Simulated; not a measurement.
# Mn2Se2, PBE with spin-orbit coupling: a self-consistent calculation at fixed positions

Program: an electronic-structure code (development build), plane waves with its own PAW datasets. The cell matches entry 9008872 of the Crystallography Open Database, at 1.000 times its volume per atom.

## Input

Lengths are in Å, energies in eV and positions fractional. Keys for the starting density, mixing and convergence are left out.

```yaml
crystal:
  lattice:
    - [4.12014848, 0.0, 0.0]
    - [-2.06007424, 3.56814859, 0.0]
    - [0.0, 0.0, 6.72024218]
  atoms:
    - { symbol: Mn, position: [0.33333, 0.66667, 0.0], spin: 4.5, spin_axis: [0.0, 0.0, 1.0] }
    - { symbol: Mn, position: [0.66666, 0.33333, 0.5], spin: -4.5, spin_axis: [0.0, 0.0, 1.0] }
    - { symbol: Se, position: [0.33333, 0.66667, 0.385] }
    - { symbol: Se, position: [0.66666, 0.33333, 0.885] }
kpoints:
  mp_grid: { grid: [5, 5, 3], shift: [0.0, 0.0, 0.0] }
magnetization:
  noncollinear: true
  spin_orbit: true
scf:
  occupations: { method: fermi_dirac }
hamiltonian:
  pseudopotentials: { kind: paw_fr }
  xc: pbe
basis:
  ecutwfc: 420
```

## Result

- Free energy: -18738.0516 eV per cell, -4684.5129 eV per atom (its zero depends on the PAW datasets)
- Energy extrapolated to zero smearing: -18738.0465 eV per cell
- Valence electrons: 62
- k-points at the start of the run: 14
- Spin: spinor wavefunctions
- Total spin moment of the cell: about (0.0, 0.0, 0.0) μB

Electrons near each atom are the smooth valence density's integral over a sphere (radii in Å: Mn 1.40, Se 1.40). The spheres may overlap, only waves up to 11 Å⁻¹ are summed, and the values aren't ionic charges. The spin moments are the program's own, under a smooth weight round each atom that overlaps its neighbours', so an atom can show some of a neighbour's spin and they needn't add up to the total.

| Atom | Electrons | Spin moment (x, y, z), μB |
|---|---|---|
| Mn 1 | 14.07 | 0.00, 0.00, 3.94 |
| Mn 2 | 14.07 | 0.00, 0.00, -3.94 |
| Se 3 | 15.19 | 0.00, 0.00, -0.09 |
| Se 4 | 15.19 | 0.00, 0.00, 0.09 |

Long-wave Fourier components of the smooth valence density, as its integral over the cell times exp(-iG·r), in electrons:

| h k l | d, Å | Re | Im |
|---|---|---|---|
| 1 0 0 | 3.568 | -23.4 | 0.00 |
| 1 -1 0 | 3.568 | -23.4 | 0.00 |
| 0 1 0 | 3.568 | -23.4 | 0.00 |
| 0 0 2 | 3.360 | 24.9 | 23.2 |
| 1 0 1 | 3.151 | -12.9 | -3.74 |
| 1 0 -1 | 3.151 | 12.9 | -3.74 |
| 1 -1 1 | 3.151 | 12.9 | 3.74 |
| 1 -1 -1 | 3.151 | -12.9 | 3.74 |
| 0 1 1 | 3.151 | 12.9 | 3.74 |
| 0 1 -1 | 3.151 | -12.9 | 3.74 |
| 0 1 2 | 2.446 | -10.2 | -9.27 |
| 0 1 -2 | 2.446 | -10.2 | 9.27 |
| 1 0 2 | 2.446 | -10.2 | -9.27 |
| 1 0 -2 | 2.446 | -10.2 | 9.27 |

This state isn't known to be the ground state.
